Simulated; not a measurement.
# SnSe, PBE with spin-orbit coupling: a self-consistent calculation at fixed positions

Program: an electronic-structure code (development build), plane waves with its own PAW datasets. The cell is a known structure type with other elements put in, at an estimated volume. It was generated, and needn't be a real material.

## Input

Lengths are in Å, energies in eV and positions fractional. Keys for the starting density, mixing and convergence are left out.

```yaml
crystal:
  lattice:
    - [0.0, 2.84328, 2.84328]
    - [2.84328, 0.0, 2.84328]
    - [2.84328, 2.84328, 0.0]
  atoms:
    - { symbol: Sn, position: [0.0, 0.0, 0.0] }
    - { symbol: Se, position: [0.5, 0.5, 0.5] }
kpoints:
  mp_grid: { grid: [6, 6, 6], shift: [0.0, 0.0, 0.0] }
magnetization:
  noncollinear: true
  spin_orbit: true
scf:
  occupations: { method: fermi_dirac }
hamiltonian:
  pseudopotentials: { kind: paw_fr }
  xc: pbe
basis:
  ecutwfc: 420
```

## Result

- Free energy: -11496.1531 eV per cell, -5748.0766 eV per atom (its zero depends on the PAW datasets)
- Energy extrapolated to zero smearing: -11496.1526 eV per cell
- Valence electrons: 30
- k-points at the start of the run: 16
- Spin: spinor wavefunctions, with every site's spin moment under 0.01 μB

Electrons near each atom are the smooth valence density's integral over a sphere (radii in Å: Sn 1.40, Se 1.40). The spheres may overlap, only waves up to 11 Å⁻¹ are summed, and the values aren't ionic charges.

| Atom | Electrons |
|---|---|
| Sn 1 | 12.13 |
| Se 2 | 15.10 |

Long-wave Fourier components of the smooth valence density, as its integral over the cell times exp(-iG·r), in electrons:

| h k l | d, Å | Re | Im |
|---|---|---|---|
| 0 1 0 | 3.283 | -2.77 | 0.00 |
| 1 0 0 | 3.283 | -2.77 | 0.00 |
| 0 0 1 | 3.283 | -2.77 | 0.00 |
| 1 1 1 | 3.283 | -2.77 | 0.00 |
| 0 1 1 | 2.843 | 18.3 | 0.00 |
| 1 0 1 | 2.843 | 18.3 | 0.00 |
| 1 1 0 | 2.843 | 18.3 | 0.00 |
| 0 1 -1 | 2.010 | 13.1 | 0.00 |
| 1 0 -1 | 2.010 | 13.1 | 0.00 |
| 1 1 2 | 2.010 | 13.1 | 0.00 |
| 1 2 1 | 2.010 | 13.1 | 0.00 |
| 1 -1 0 | 2.010 | 13.1 | 0.00 |
| 2 1 1 | 2.010 | 13.1 | 0.00 |
| 0 2 1 | 1.715 | -2.41 | 0.00 |

This state isn't known to be the ground state.
